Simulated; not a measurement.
# Tl6Cl6O24, r2SCAN: a self-consistent calculation at fixed positions

Program: an electronic-structure code (development build), plane waves with its own PAW datasets. The cell is a slab in vacuum. It was generated, and needn't be a real material.

## Input

Lengths are in Å, energies in eV and positions fractional. Keys for the starting density, mixing and convergence are left out.

```yaml
crystal:
  lattice:
    - [5.242098, 0.0, 0.0]
    - [2.62796, -4.559963, 0.0]
    - [0.0, 0.0, 37.395571]
  atoms:
    - { symbol: Tl, position: [0.545419, 0.556595, 0.023754] }
    - { symbol: Tl, position: [0.887696, 0.871257, 0.13414] }
    - { symbol: Tl, position: [0.233262, 0.229036, 0.252737] }
    - { symbol: Tl, position: [0.614802, 0.51764, 0.365081] }
    - { symbol: Tl, position: [0.908219, 0.870875, 0.472181] }
    - { symbol: Tl, position: [0.231012, 0.191258, 0.588653] }
    - { symbol: Cl, position: [0.251392, 0.199057, 0.075732] }
    - { symbol: Cl, position: [0.548889, 0.59452, 0.192553] }
    - { symbol: Cl, position: [0.888181, 0.910796, 0.300272] }
    - { symbol: Cl, position: [0.218948, 0.240998, 0.417885] }
    - { symbol: Cl, position: [0.550012, 0.558534, 0.535295] }
    - { symbol: Cl, position: [0.879476, 0.897593, 0.652784] }
    - { symbol: O, position: [0.426477, 0.372861, 0.090176] }
    - { symbol: O, position: [0.735766, 0.731779, 0.207978] }
    - { symbol: O, position: [0.053072, 0.071996, 0.321909] }
    - { symbol: O, position: [0.415694, 0.406751, 0.437074] }
    - { symbol: O, position: [0.750499, 0.726807, 0.549131] }
    - { symbol: O, position: [0.056744, 0.085667, 0.661595] }
    - { symbol: O, position: [0.911657, 0.365075, 0.092131] }
    - { symbol: O, position: [0.227697, 0.734957, 0.206636] }
    - { symbol: O, position: [0.573475, 0.036108, 0.317919] }
    - { symbol: O, position: [0.898229, 0.399022, 0.437727] }
    - { symbol: O, position: [0.215657, 0.71948, 0.545586] }
    - { symbol: O, position: [0.580684, 0.024926, 0.661525] }
    - { symbol: O, position: [0.389874, 0.905708, 0.090652] }
    - { symbol: O, position: [0.761627, 0.227292, 0.20933] }
    - { symbol: O, position: [0.068324, 0.556924, 0.320057] }
    - { symbol: O, position: [0.407165, 0.880591, 0.435765] }
    - { symbol: O, position: [0.742141, 0.189278, 0.546237] }
    - { symbol: O, position: [0.040186, 0.558577, 0.662404] }
    - { symbol: O, position: [0.187435, 0.275373, 0.03994] }
    - { symbol: O, position: [0.553275, 0.602947, 0.149877] }
    - { symbol: O, position: [0.886224, 0.900008, 0.263076] }
    - { symbol: O, position: [0.249629, 0.230491, 0.376311] }
    - { symbol: O, position: [0.610566, 0.528455, 0.487122] }
    - { symbol: O, position: [0.888695, 0.871255, 0.605462] }
kpoints:
  mp_grid: { grid: [4, 4, 1], shift: [0.5, 0.0, 0.0] }
magnetization:
  spin_polarized: false
scf:
  occupations: { method: fermi_dirac }
  lower_state_search: "off"
hamiltonian:
  pseudopotentials: { kind: paw }
  xc: r2scan
basis:
  ecutwfc: 500
```

## Result

- Free energy: -88825.9759 eV per cell, -2467.3882 eV per atom (its zero depends on the PAW datasets)
- Energy extrapolated to zero smearing: -88825.8614 eV per cell
- Valence electrons: 264
- k-points at the start of the run: 8
- Spin: not polarised

Electrons near each atom are the smooth valence density's integral over a sphere (radii in Å: Tl 1.40, Cl 1.28, O 0.95). The spheres may overlap, only waves up to 11 Å⁻¹ are summed, and the values aren't ionic charges.

| Atom | Electrons |
|---|---|
| Tl 1 | 11.10 |
| Tl 2 | 11.10 |
| Tl 3 | 11.11 |
| Tl 4 | 11.11 |
| Tl 5 | 11.11 |
| Tl 6 | 11.09 |
| Cl 7 | 9.54 |
| Cl 8 | 8.16 |
| Cl 9 | 8.71 |
| Cl 10 | 7.61 |
| Cl 11 | 7.34 |
| Cl 12 | 8.61 |
| O 13 | 5.60 |
| O 14 | 5.68 |
| O 15 | 5.55 |
| O 16 | 5.45 |
| O 17 | 5.46 |
| O 18 | 5.51 |
| O 19 | 5.63 |
| O 20 | 5.71 |
| O 21 | 5.69 |
| O 22 | 5.59 |
| O 23 | 5.66 |
| O 24 | 5.97 |
| O 25 | 5.90 |
| O 26 | 5.47 |
| O 27 | 5.50 |
| O 28 | 5.46 |
| O 29 | 5.48 |
| O 30 | 5.65 |
| O 31 | 6.05 |
| O 32 | 5.68 |
| O 33 | 6.01 |
| O 34 | 5.70 |
| O 35 | 5.43 |
| O 36 | 5.48 |

Long-wave Fourier components of the smooth valence density, as its integral over the cell times exp(-iG·r), in electrons:

| h k l | d, Å | Re | Im |
|---|---|---|---|
| 0 0 1 | 37.396 | -58.8 | -85.1 |
| 0 0 2 | 18.698 | 19.4 | -51.1 |
| 0 0 3 | 12.465 | 6.57 | -3.80 |
| 0 0 4 | 9.349 | -14.7 | -14.4 |
| 0 0 5 | 7.479 | -2.98 | -28.2 |
| 0 0 6 | 6.233 | -0.67 | -3.07 |
| 0 0 7 | 5.342 | -7.97 | 0.64 |
| 0 0 8 | 4.674 | -26.4 | -0.20 |
| 0 1 0 | 4.560 | 0.76 | 0.95 |
| 1 1 0 | 4.548 | -4.91 | -1.68 |
| 1 0 0 | 4.542 | 4.07 | 6.25 |
| 0 1 1 | 4.526 | -12.9 | 6.36 |
| 0 1 -1 | 4.526 | -10.5 | -11.6 |
| 1 1 1 | 4.514 | -3.93 | -14.5 |

This state isn't known to be the ground state.
